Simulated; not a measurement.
# F6Rb2Th, PBE: a self-consistent calculation at fixed positions

Program: an electronic-structure code (development build), plane waves with its own PAW datasets. The cell is strained, with displaced atoms. It was generated, and needn't be a real material.

## Input

Lengths are in Å, energies in eV and positions fractional. Keys for the starting density, mixing and convergence are left out.

```yaml
crystal:
  lattice:
    - [3.426155, 5.941452, -0.047729]
    - [-3.482257, 5.973843, -0.010451]
    - [-0.020844, -0.018781, 3.847989]
  atoms:
    - { symbol: F, position: [0.231907, 0.776918, 0.509048] }
    - { symbol: F, position: [0.790428, 0.014217, 0.520126] }
    - { symbol: F, position: [0.007632, 0.210593, 0.506751] }
    - { symbol: Rb, position: [0.326374, 0.343847, 0.466718] }
    - { symbol: Rb, position: [0.668528, 0.662241, 0.503449] }
    - { symbol: F, position: [0.632766, 0.368402, 0.018648] }
    - { symbol: F, position: [0.348667, 0.018042, 0.028222] }
    - { symbol: F, position: [0.007912, 0.643018, 0.000654] }
    - { symbol: Th, position: [0.002144, 0.010291, 0.986278] }
kpoints:
  mp_grid: { grid: [3, 3, 5], shift: [0.0, 0.5, 0.5] }
magnetization:
  spin_polarized: false
scf:
  occupations: { method: fermi_dirac }
  lower_state_search: "off"
hamiltonian:
  pseudopotentials: { kind: paw }
  xc: pbe
basis:
  ecutwfc: 420
```

## Result

- Free energy: -24633.5807 eV per cell, -2737.0645 eV per atom (its zero depends on the PAW datasets)
- Energy extrapolated to zero smearing: -24633.5807 eV per cell
- Valence electrons: 72
- k-points at the start of the run: 23
- Spin: not polarised

Electrons near each atom are the smooth valence density's integral over a sphere (radii in Å: F 0.96, Rb 1.40, Th 1.40). The spheres may overlap, only waves up to 11 Å⁻¹ are summed, and the values aren't ionic charges.

| Atom | Electrons |
|---|---|
| F 1 | 6.71 |
| F 2 | 6.74 |
| F 3 | 6.75 |
| Rb 4 | 7.49 |
| Rb 5 | 7.48 |
| F 6 | 6.68 |
| F 7 | 6.69 |
| F 8 | 6.68 |
| Th 9 | 8.41 |

Long-wave Fourier components of the smooth valence density, as its integral over the cell times exp(-iG·r), in electrons:

| h k l | d, Å | Re | Im |
|---|---|---|---|
| 0 1 0 | 6.001 | 8.05 | -1.31 |
| 1 1 0 | 5.957 | 10.1 | -0.81 |
| 1 0 0 | 5.952 | 9.02 | -1.58 |
| 0 0 1 | 3.848 | -5.20 | -0.96 |
| 1 2 0 | 3.457 | 3.07 | -6.46 |
| 1 -1 0 | 3.454 | 4.42 | -5.28 |
| 2 1 0 | 3.429 | 2.58 | 6.56 |
| 1 0 -1 | 3.252 | 1.19 | -2.52 |
| 1 1 -1 | 3.247 | -1.19 | -0.70 |
| 0 1 1 | 3.246 | -2.04 | 0.77 |
| 0 1 -1 | 3.232 | 0.86 | -1.55 |
| 1 1 1 | 3.218 | -1.71 | 2.15 |
| 1 0 1 | 3.210 | -2.16 | 1.98 |
| 0 2 0 | 3.000 | -0.60 | -3.27 |

This state isn't known to be the ground state.
